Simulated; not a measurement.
# GeS, PBE with spin-orbit coupling: a self-consistent calculation at fixed positions

Program: an electronic-structure code (development build), plane waves with its own PAW datasets. The cell is a known structure type with other elements put in, at an estimated volume. It was generated, and needn't be a real material.

## Input

Lengths are in Å, energies in eV and positions fractional. Keys for the starting density, mixing and convergence are left out.

```yaml
crystal:
  lattice:
    - [0.0, 2.694244, 2.694244]
    - [2.694244, 0.0, 2.694244]
    - [2.694244, 2.694244, 0.0]
  atoms:
    - { symbol: Ge, position: [0.0, 0.0, 0.0] }
    - { symbol: S, position: [0.25, 0.25, 0.25] }
kpoints:
  mp_grid: { grid: [6, 6, 6], shift: [0.0, 0.0, 0.0] }
magnetization:
  noncollinear: true
  spin_orbit: true
scf:
  occupations: { method: fermi_dirac }
hamiltonian:
  pseudopotentials: { kind: paw_fr }
  xc: pbe
basis:
  ecutwfc: 420
```

## Result

- Free energy: -5195.9844 eV per cell, -2597.9922 eV per atom (its zero depends on the PAW datasets)
- Energy extrapolated to zero smearing: -5195.9628 eV per cell
- Valence electrons: 20
- k-points at the start of the run: 16
- Spin: spinor wavefunctions, with every site's spin moment under 0.01 μB

Electrons near each atom are the smooth valence density's integral over a sphere (radii in Å: Ge 1.40, S 1.32). The spheres may overlap, only waves up to 11 Å⁻¹ are summed, and the values aren't ionic charges.

| Atom | Electrons |
|---|---|
| Ge 1 | 13.17 |
| S 2 | 5.56 |

Long-wave Fourier components of the smooth valence density, as its integral over the cell times exp(-iG·r), in electrons:

| h k l | d, Å | Re | Im |
|---|---|---|---|
| 0 0 1 | 3.111 | 9.81 | -2.80 |
| 0 1 0 | 3.111 | 9.81 | -2.80 |
| 1 0 0 | 3.111 | 9.81 | -2.80 |
| 1 1 1 | 3.111 | 9.81 | 2.80 |
| 0 1 1 | 2.694 | 6.94 | 0.00 |
| 1 0 1 | 2.694 | 6.94 | 0.00 |
| 1 1 0 | 2.694 | 6.94 | 0.00 |
| 1 2 1 | 1.905 | 7.68 | 0.00 |
| 2 1 1 | 1.905 | 7.68 | 0.00 |
| 0 1 -1 | 1.905 | 7.68 | 0.00 |
| 1 0 -1 | 1.905 | 7.68 | 0.00 |
| 1 1 2 | 1.905 | 7.68 | 0.00 |
| 1 -1 0 | 1.905 | 7.68 | 0.00 |
| 0 1 2 | 1.625 | 6.08 | 0.12 |

This state isn't known to be the ground state.
